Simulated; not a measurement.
# Ni2GePb, PBE: a self-consistent calculation at fixed positions

Program: an electronic-structure code (development build), plane waves with its own PAW datasets. The cell is a known structure type with other elements put in, at an estimated volume, with no exact symmetry. It was generated, and needn't be a real material.

## Input

Lengths are in Å, energies in eV and positions fractional. Keys for the starting density, mixing and convergence are left out.

```yaml
crystal:
  lattice:
    - [0.087674, 3.17944, 3.281148]
    - [3.387129, 0.00887, 3.359951]
    - [3.307568, 3.178683, 0.08843]
  atoms:
    - { symbol: Ni, position: [0.259769, 0.247002, 0.243231], spin: 1.82, spin_axis: [0.0, 0.0, 1.0] }
    - { symbol: Ni, position: [0.749696, 0.761605, 0.719723], spin: 1.82, spin_axis: [0.2441, 0.0, -0.96975] }
    - { symbol: Ge, position: [0.009012, 0.993821, 0.992645] }
    - { symbol: Pb, position: [0.489845, 0.493994, 0.504756] }
kpoints:
  mp_grid: { grid: [5, 5, 5], shift: [0.5, 0.0, 0.5] }
magnetization:
  noncollinear: true
  spin_orbit: false
scf:
  occupations: { method: methfessel_paxton, width: 0.0469 }
hamiltonian:
  pseudopotentials: { kind: paw }
  xc: pbe
basis:
  ecutwfc: 420
```

## Result

The moments were held by a constraint that the input above leaves out: spin_locking {"lock_directions": true}.

- Free energy: -27879.8183 eV per cell, -6969.9546 eV per atom (its zero depends on the PAW datasets)
- Energy extrapolated to zero smearing: -27879.8183 eV per cell
- Valence electrons: 64
- k-points at the start of the run: 63
- Spin: spinor wavefunctions, with every site's spin moment under 0.01 μB

Electrons near each atom are the smooth valence density's integral over a sphere (radii in Å: Ni 1.38, Ge 1.40, Pb 1.40). The spheres may overlap, only waves up to 11 Å⁻¹ are summed, and the values aren't ionic charges.

| Atom | Electrons |
|---|---|
| Ni 1 | 17.37 |
| Ni 2 | 17.39 |
| Ge 3 | 12.70 |
| Pb 4 | 12.12 |

Long-wave Fourier components of the smooth valence density, as its integral over the cell times exp(-iG·r), in electrons:

| h k l | d, Å | Re | Im |
|---|---|---|---|
| 1 1 1 | 3.821 | 3.43 | -0.25 |
| 0 1 0 | 3.807 | 3.00 | 0.04 |
| 1 0 0 | 3.691 | 0.75 | -1.15 |
| 0 0 1 | 3.689 | -0.50 | 0.50 |
| 0 1 1 | 3.300 | -10.0 | -1.62 |
| 1 1 0 | 3.273 | -10.1 | 2.27 |
| 1 0 1 | 3.175 | -9.87 | -2.25 |
| 1 2 1 | 2.385 | 37.8 | 1.94 |
| 1 1 2 | 2.291 | 36.0 | 4.87 |
| 1 -1 0 | 2.285 | 36.5 | -0.69 |
| 2 1 1 | 2.282 | 36.4 | 1.17 |
| 0 1 -1 | 2.276 | 36.0 | -3.01 |
| 1 0 -1 | 2.267 | 35.9 | -3.71 |
| 1 2 2 | 2.011 | 1.15 | 0.22 |
